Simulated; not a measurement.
# Ga2CdS4, PBE: a self-consistent calculation at fixed positions

Program: an electronic-structure code (development build), plane waves with its own PAW datasets. The cell matches entry 1537372 of the Crystallography Open Database, at 1.044 times its volume per atom.

## Input

Lengths are in Å, energies in eV and positions fractional. Keys for the starting density, mixing and convergence are left out.

```yaml
crystal:
  lattice:
    - [0.0, 5.657308, 0.0]
    - [5.657308, 0.0, 0.0]
    - [2.828654, 2.828654, -5.110448]
  atoms:
    - { symbol: Ga, position: [0.5, 0.5, 0.0] }
    - { symbol: Ga, position: [0.75, 0.25, 0.5] }
    - { symbol: Cd, position: [0.0, 0.0, 0.0] }
    - { symbol: S, position: [0.4, 0.41, 0.72] }
    - { symbol: S, position: [0.59, 0.12, 0.28] }
    - { symbol: S, position: [0.88, 0.87, 0.72] }
    - { symbol: S, position: [0.13, 0.6, 0.28] }
kpoints:
  mp_grid: { grid: [4, 4, 4], shift: [0.0, 0.0, 0.5] }
magnetization:
  spin_polarized: false
scf:
  occupations: { method: fermi_dirac }
  lower_state_search: "off"
hamiltonian:
  pseudopotentials: { kind: paw }
  xc: pbe
basis:
  ecutwfc: 420
```

## Result

- Free energy: -19433.5396 eV per cell, -2776.2199 eV per atom (its zero depends on the PAW datasets)
- Energy extrapolated to zero smearing: -19433.5396 eV per cell
- Valence electrons: 70
- k-points at the start of the run: 12
- Spin: not polarised

Electrons near each atom are the smooth valence density's integral over a sphere (radii in Å: Ga 1.40, Cd 1.40, S 1.32). The spheres may overlap, only waves up to 11 Å⁻¹ are summed, and the values aren't ionic charges.

| Atom | Electrons |
|---|---|
| Ga 1 | 12.09 |
| Ga 2 | 12.19 |
| Cd 3 | 18.70 |
| S 4 | 5.33 |
| S 5 | 5.33 |
| S 6 | 5.33 |
| S 7 | 5.33 |

Long-wave Fourier components of the smooth valence density, as its integral over the cell times exp(-iG·r), in electrons:

| h k l | d, Å | Re | Im |
|---|---|---|---|
| 0 0 1 | 5.110 | 13.6 | 0.00 |
| 0 1 0 | 4.950 | 4.85 | -10.5 |
| 0 1 1 | 4.950 | 4.85 | 10.5 |
| 1 0 0 | 4.950 | 4.85 | 10.5 |
| 1 0 1 | 4.950 | 4.85 | -10.5 |
| 1 1 1 | 4.000 | 15.7 | 0.00 |
| 1 -1 0 | 4.000 | 15.7 | 0.00 |
| 1 1 0 | 3.150 | 32.4 | 11.2 |
| 1 1 2 | 3.150 | 32.4 | -11.2 |
| 1 -1 1 | 3.150 | 32.4 | 11.2 |
| 1 -1 -1 | 3.150 | 32.4 | -11.2 |
| 0 1 2 | 2.919 | 5.18 | -8.89 |
| 0 1 -1 | 2.919 | 5.18 | 8.89 |
| 1 0 2 | 2.919 | 5.18 | 8.89 |

This state isn't known to be the ground state.
